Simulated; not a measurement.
# TaSe2Li, a composed functional: a self-consistent calculation at fixed positions

Program: an electronic-structure code (development build), plane waves with its own PAW datasets. The cell is a known structure type with other elements put in, at an estimated volume. It was generated, and needn't be a real material.

## Input

Lengths are in Å, energies in eV and positions fractional. Keys for the starting density, mixing and convergence are left out.

```yaml
crystal:
  lattice:
    - [1.839675, 3.186409, 0.0]
    - [-1.839675, 3.186409, 0.0]
    - [0.0, 0.0, 6.582092]
  atoms:
    - { symbol: Ta, position: [0.0, 0.0, 0.0] }
    - { symbol: Se, position: [0.33333, 0.33334, 0.238] }
    - { symbol: Se, position: [0.66667, 0.66666, 0.762] }
    - { symbol: Li, position: [0.0, 0.0, 0.5] }
kpoints:
  mp_grid: { grid: [3, 3, 2], shift: [0, 0, 0] }
magnetization:
  spin_polarized: false
scf:
  occupations: { method: fermi_dirac }
hamiltonian:
  pseudopotentials: { kind: paw }
  xc:
    exchange: pbe
    correlation: pbe
    exx: { coeff: 0.417, omega: 0.318 }
basis:
  ecutwfc: 420
```

## Result

The hybrid ran on the mesh above. Its free energy and density were then corrected to a 6×6×3 mesh, by adding the change that a PBE run showed between the two meshes.

- Free energy: -21084.9244 eV per cell, -5271.2311 eV per atom (its zero depends on the PAW datasets)
- Valence electrons: 48
- k-points at the start of the run: 6
- Spin: not polarised

Electrons near each atom are the smooth valence density's integral over a sphere (radii in Å: Ta 1.40, Se 1.40, Li 1.40). The spheres may overlap, only waves up to 11 Å⁻¹ are summed, and the values aren't ionic charges.

| Atom | Electrons |
|---|---|
| Ta 1 | 11.08 |
| Se 2 | 15.27 |
| Se 3 | 15.27 |
| Li 4 | 2.61 |

Long-wave Fourier components of the smooth valence density, as its integral over the cell times exp(-iG·r), in electrons:

| h k l | d, Å | Re | Im |
|---|---|---|---|
| 0 0 1 | 6.582 | 10.6 | 0.00 |
| 0 0 2 | 3.291 | -13.9 | 0.00 |
| 0 1 0 | 3.186 | -2.48 | 0.00 |
| 1 0 0 | 3.186 | -2.48 | 0.00 |
| 1 1 0 | 3.186 | -2.48 | 0.00 |
| 0 1 1 | 2.868 | -14.7 | 0.00 |
| 0 1 -1 | 2.868 | 21.8 | 0.00 |
| 1 0 1 | 2.868 | -14.7 | 0.00 |
| 1 0 -1 | 2.868 | 21.8 | 0.00 |
| 1 1 1 | 2.868 | 21.8 | 0.00 |
| 1 1 -1 | 2.868 | -14.7 | 0.00 |
| 0 1 2 | 2.289 | 12.4 | 0.00 |
| 0 1 -2 | 2.289 | 16.9 | 0.00 |
| 1 0 2 | 2.289 | 12.4 | 0.00 |

This state isn't known to be the ground state.
